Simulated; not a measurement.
# Y2Ge2Al2, r2SCAN: a self-consistent calculation at fixed positions

Program: an electronic-structure code (development build), plane waves with its own PAW datasets. The cell is a known structure type with other elements put in, at an estimated volume, with no exact symmetry. It was generated, and needn't be a real material.

## Input

Lengths are in Å, energies in eV and positions fractional. Keys for the starting density, mixing and convergence are left out.

```yaml
crystal:
  lattice:
    - [4.09514125, -0.06644696, -0.08280588]
    - [2.13320462, -5.37614621, -0.01444147]
    - [0.11785169, 0.02977507, -5.85362073]
  atoms:
    - { symbol: "Y", position: [0.272712, 0.397235, 0.779279] }
    - { symbol: "Y", position: [0.691177, 0.618883, 0.247962] }
    - { symbol: Ge, position: [0.574441, 0.81094, 0.747601] }
    - { symbol: Ge, position: [0.367139, 0.192912, 0.261256] }
    - { symbol: Al, position: [0.987357, 0.013855, 0.009447] }
    - { symbol: Al, position: [0.038047, 0.972037, 0.499613] }
kpoints:
  mp_grid: { grid: [5, 4, 3], shift: [0.0, 0.5, 0.0] }
magnetization:
  spin_polarized: false
scf:
  occupations: { method: fermi_dirac }
  lower_state_search: "off"
hamiltonian:
  pseudopotentials: { kind: paw }
  xc: r2scan
basis:
  ecutwfc: 500
```

## Result

- Free energy: -17409.9800 eV per cell, -2901.6633 eV per atom (its zero depends on the PAW datasets)
- Energy extrapolated to zero smearing: -17409.9507 eV per cell
- Valence electrons: 56
- k-points at the start of the run: 30
- Spin: not polarised

Electrons near each atom are the smooth valence density's integral over a sphere (radii in Å: Y 1.40, Ge 1.40, Al 1.40). The spheres may overlap, only waves up to 11 Å⁻¹ are summed, and the values aren't ionic charges.

| Atom | Electrons |
|---|---|
| Y 1 | 8.83 |
| Y 2 | 8.86 |
| Ge 3 | 13.12 |
| Ge 4 | 13.11 |
| Al 5 | 2.06 |
| Al 6 | 2.09 |

Long-wave Fourier components of the smooth valence density, as its integral over the cell times exp(-iG·r), in electrons:

| h k l | d, Å | Re | Im |
|---|---|---|---|
| 0 0 1 | 5.850 | 0.64 | -0.26 |
| 0 1 0 | 5.341 | -0.31 | 0.71 |
| 0 1 -1 | 3.966 | 10.6 | -0.27 |
| 0 1 1 | 3.922 | -13.4 | -0.59 |
| 1 1 0 | 3.863 | -22.1 | -3.69 |
| 1 0 0 | 3.780 | -18.3 | -3.74 |
| 1 1 1 | 3.275 | 0.54 | 1.88 |
| 1 0 1 | 3.236 | -0.90 | -1.32 |
| 1 1 -1 | 3.174 | -0.20 | -0.46 |
| 1 0 -1 | 3.116 | 2.05 | 0.80 |
| 0 0 2 | 2.925 | -27.9 | 2.72 |
| 1 2 0 | 2.730 | 12.2 | 0.62 |
| 0 2 0 | 2.670 | -11.4 | 0.21 |
| 1 -1 0 | 2.643 | 12.3 | 2.09 |

This state isn't known to be the ground state.
